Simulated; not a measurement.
# Mg3Yb, r2SCAN +U: a self-consistent calculation at fixed positions

Program: an electronic-structure code (development build), plane waves with its own PAW datasets. The cell is a known structure type with other elements put in, at an estimated volume. It was generated, and needn't be a real material.

## Input

Lengths are in Å, energies in eV and positions fractional. Keys for the starting density, mixing and convergence are left out.

```yaml
crystal:
  lattice:
    - [0.0, 3.638071, 3.638071]
    - [3.638071, 0.0, 3.638071]
    - [3.638071, 3.638071, 0.0]
  atoms:
    - { symbol: Mg, position: [0.5, 0.5, 0.5] }
    - { symbol: Yb, position: [0.0, 0.0, 0.0] }
    - { symbol: Mg, position: [0.25, 0.25, 0.25] }
    - { symbol: Mg, position: [0.75, 0.75, 0.75] }
kpoints:
  mp_grid: { grid: [4, 4, 4], shift: [0.0, 0.0, 0.0] }
magnetization:
  spin_polarized: false
scf:
  occupations: { method: fermi_dirac }
hamiltonian:
  pseudopotentials: { kind: paw }
  xc: r2scan
  hubbard:
    projectors: all-electron-ortho-atomic
    sites: [{ species: Yb, l: f, u_eff: 5.22 }]
basis:
  ecutwfc: 500
```

## Result

- Free energy: -19584.8975 eV per cell, -4896.2244 eV per atom (its zero depends on the PAW datasets)
- Energy extrapolated to zero smearing: -19584.8278 eV per cell
- Valence electrons: 54
- k-points at the start of the run: 36 (the crystal's symmetry wasn't imposed)
- Spin: not polarised

Electrons near each atom are the smooth valence density's integral over a sphere (radii in Å: Mg 1.40, Yb 1.40). The spheres may overlap, only waves up to 11 Å⁻¹ are summed, and the values aren't ionic charges.

| Atom | Electrons |
|---|---|
| Mg 1 | 8.89 |
| Yb 2 | 22.15 |
| Mg 3 | 8.93 |
| Mg 4 | 8.93 |

Eigenvalues of the Hubbard occupation matrices (for one spin):

- Yb 2 4f: 0.99 0.99 0.99 1.00 1.00 1.00 1.00

Long-wave Fourier components of the smooth valence density, as its integral over the cell times exp(-iG·r), in electrons:

| h k l | d, Å | Re | Im |
|---|---|---|---|
| 0 0 1 | 4.201 | 11.2 | 0.00 |
| 0 1 0 | 4.201 | 11.2 | 0.00 |
| 1 0 0 | 4.201 | 11.2 | 0.00 |
| 1 1 1 | 4.201 | 11.2 | 0.00 |
| 0 1 1 | 3.638 | 10.5 | 0.00 |
| 1 0 1 | 3.638 | 10.5 | 0.00 |
| 1 1 0 | 3.638 | 10.5 | 0.00 |
| 1 2 1 | 2.572 | 34.6 | 0.00 |
| 2 1 1 | 2.572 | 34.6 | 0.00 |
| 0 1 -1 | 2.572 | 34.6 | 0.00 |
| 1 0 -1 | 2.572 | 34.6 | 0.00 |
| 1 1 2 | 2.572 | 34.6 | 0.00 |
| 1 -1 0 | 2.572 | 34.6 | 0.00 |
| 0 1 2 | 2.194 | 7.17 | 0.00 |

This state isn't known to be the ground state.
